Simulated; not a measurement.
# Co8B2Pr2, PBE: a self-consistent calculation at fixed positions

Program: an electronic-structure code (development build), plane waves with its own PAW datasets. The cell is strained, with displaced atoms. It was generated, and needn't be a real material.

## Input

Lengths are in Å, energies in eV and positions fractional. Keys for the starting density, mixing and convergence are left out.

```yaml
crystal:
  lattice:
    - [5.031463, -0.023989, -0.028761]
    - [-2.536506, 4.485996, 0.010429]
    - [-0.038708, -0.006141, 6.784706]
  atoms:
    - { symbol: Co, position: [0.328634, 0.67269, 0.007705] }
    - { symbol: Co, position: [0.6717, 0.336284, 0.006442] }
    - { symbol: B, position: [0.33341, 0.660672, 0.499057] }
    - { symbol: B, position: [0.669742, 0.328932, 0.507891] }
    - { symbol: Co, position: [0.50798, 0.007724, 0.288138] }
    - { symbol: Co, position: [0.505433, 0.508637, 0.285345] }
    - { symbol: Co, position: [0.99699, 0.48869, 0.295041] }
    - { symbol: Co, position: [0.008971, 0.491743, 0.710548] }
    - { symbol: Co, position: [0.490396, 0.488744, 0.71371] }
    - { symbol: Co, position: [0.503735, 0.00326, 0.713352] }
    - { symbol: Pr, position: [0.99251, 0.002706, 0.008046] }
    - { symbol: Pr, position: [0.98997, 0.990421, 0.493937] }
kpoints:
  mp_grid: { grid: [4, 4, 3], shift: [0.5, 0.0, 0.0] }
magnetization:
  spin_polarized: false
scf:
  occupations: { method: cold, width: 0.1934 }
  lower_state_search: "off"
hamiltonian:
  pseudopotentials: { kind: paw }
  xc: pbe
basis:
  ecutwfc: 420
```

## Result

- Free energy: -55192.2655 eV per cell, -4599.3555 eV per atom (its zero depends on the PAW datasets)
- Energy extrapolated to zero smearing: -55192.2681 eV per cell
- Valence electrons: 168
- k-points at the start of the run: 24
- Spin: not polarised

Electrons near each atom are the smooth valence density's integral over a sphere (radii in Å: Co 1.39, B 1.15, Pr 1.40). The spheres may overlap, only waves up to 11 Å⁻¹ are summed, and the values aren't ionic charges.

| Atom | Electrons |
|---|---|
| Co 1 | 16.79 |
| Co 2 | 16.80 |
| B 3 | 3.13 |
| B 4 | 3.14 |
| Co 5 | 17.12 |
| Co 6 | 17.13 |
| Co 7 | 17.21 |
| Co 8 | 17.16 |
| Co 9 | 17.10 |
| Co 10 | 17.09 |
| Pr 11 | 10.54 |
| Pr 12 | 10.55 |

Long-wave Fourier components of the smooth valence density, as its integral over the cell times exp(-iG·r), in electrons:

| h k l | d, Å | Re | Im |
|---|---|---|---|
| 0 0 1 | 6.784 | 3.78 | -2.10 |
| 0 1 0 | 4.474 | -28.8 | -2.37 |
| 1 -1 0 | 4.403 | -30.0 | 2.82 |
| 1 0 0 | 4.368 | -28.2 | 1.13 |
| 0 1 -1 | 3.738 | -6.07 | 0.77 |
| 0 1 1 | 3.732 | -3.50 | 0.45 |
| 1 -1 -1 | 3.709 | -5.30 | -0.51 |
| 1 0 -1 | 3.691 | -8.46 | -0.15 |
| 1 -1 1 | 3.678 | -5.63 | -0.80 |
| 1 0 1 | 3.655 | -3.46 | -0.15 |
| 0 0 2 | 3.392 | -27.8 | -1.82 |
| 0 1 -2 | 2.705 | 17.6 | 2.07 |
| 0 1 2 | 2.701 | 16.9 | 3.22 |
| 1 -1 -2 | 2.699 | 15.6 | -1.80 |

This state isn't known to be the ground state.
